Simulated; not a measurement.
# N2Eu8H2, PBE: a self-consistent calculation at fixed positions

Program: an electronic-structure code (development build), plane waves with its own PAW datasets. The cell is disordered. It was generated, and needn't be a real material.

## Input

Lengths are in Å, energies in eV and positions fractional. Keys for the starting density, mixing and convergence are left out.

```yaml
crystal:
  lattice:
    - [5.67528, -0.98026, -1.413406]
    - [-0.104913, 7.767987, 1.040744]
    - [1.383752, 0.226449, 6.818173]
  atoms:
    - { symbol: "N", position: [0.422939, 0.406939, 0.535701] }
    - { symbol: "N", position: [0.068175, 0.20652, 0.455943] }
    - { symbol: Eu, position: [0.566068, 0.684086, 0.708965] }
    - { symbol: Eu, position: [0.248982, 0.902978, 0.363223] }
    - { symbol: Eu, position: [0.392648, 0.258159, 0.029357] }
    - { symbol: Eu, position: [0.947306, 0.442216, 0.064607] }
    - { symbol: Eu, position: [0.070714, 0.946296, 0.799745] }
    - { symbol: Eu, position: [0.028219, 0.496223, 0.581115] }
    - { symbol: Eu, position: [0.553876, 0.633485, 0.22154] }
    - { symbol: Eu, position: [0.6148, 0.132529, 0.655714] }
    - { symbol: H, position: [0.687669, 0.044683, 0.264465] }
    - { symbol: H, position: [0.216687, 0.745781, 0.085779] }
kpoints:
  mp_grid: { grid: [3, 3, 3], shift: [0.5, 0.5, 0.5] }
magnetization:
  spin_polarized: false
scf:
  occupations: { method: fermi_dirac }
  lower_state_search: "off"
hamiltonian:
  pseudopotentials: { kind: paw }
  xc: pbe
basis:
  ecutwfc: 420
```

## Result

- Free energy: -70875.7971 eV per cell, -5906.3164 eV per atom (its zero depends on the PAW datasets)
- Energy extrapolated to zero smearing: -70872.7099 eV per cell
- Valence electrons: 148
- k-points at the start of the run: 14
- Spin: not polarised

Electrons near each atom are the smooth valence density's integral over a sphere (radii in Å: N 1.02, Eu 1.40, H 0.66). The spheres may overlap, only waves up to 11 Å⁻¹ are summed, and the values aren't ionic charges.

| Atom | Electrons |
|---|---|
| N 1 | 4.47 |
| N 2 | 4.37 |
| Eu 3 | 14.81 |
| Eu 4 | 14.80 |
| Eu 5 | 14.83 |
| Eu 6 | 14.77 |
| Eu 7 | 14.78 |
| Eu 8 | 14.78 |
| Eu 9 | 14.78 |
| Eu 10 | 14.78 |
| H 11 | 0.53 |
| H 12 | 0.61 |

Long-wave Fourier components of the smooth valence density, as its integral over the cell times exp(-iG·r), in electrons:

| h k l | d, Å | Re | Im |
|---|---|---|---|
| 0 1 0 | 7.576 | -11.3 | 0.27 |
| 0 0 1 | 6.871 | -7.72 | 12.0 |
| 1 0 0 | 5.799 | -7.88 | -11.3 |
| 0 1 1 | 5.528 | -3.72 | 1.85 |
| 1 -1 0 | 5.137 | -1.64 | -9.97 |
| 0 1 -1 | 4.741 | -9.59 | -20.1 |
| 1 0 -1 | 4.467 | 10.6 | -2.75 |
| 1 0 1 | 4.397 | -10.3 | 7.19 |
| 1 -1 -1 | 4.368 | 15.5 | -10.5 |
| 1 1 0 | 4.210 | -2.71 | -18.1 |
| 1 -1 1 | 3.900 | 11.3 | -9.45 |
| 0 2 0 | 3.788 | 9.63 | -2.91 |
| 1 1 1 | 3.714 | -22.8 | 2.37 |
| 0 2 1 | 3.555 | -0.85 | 10.8 |

This state isn't known to be the ground state.
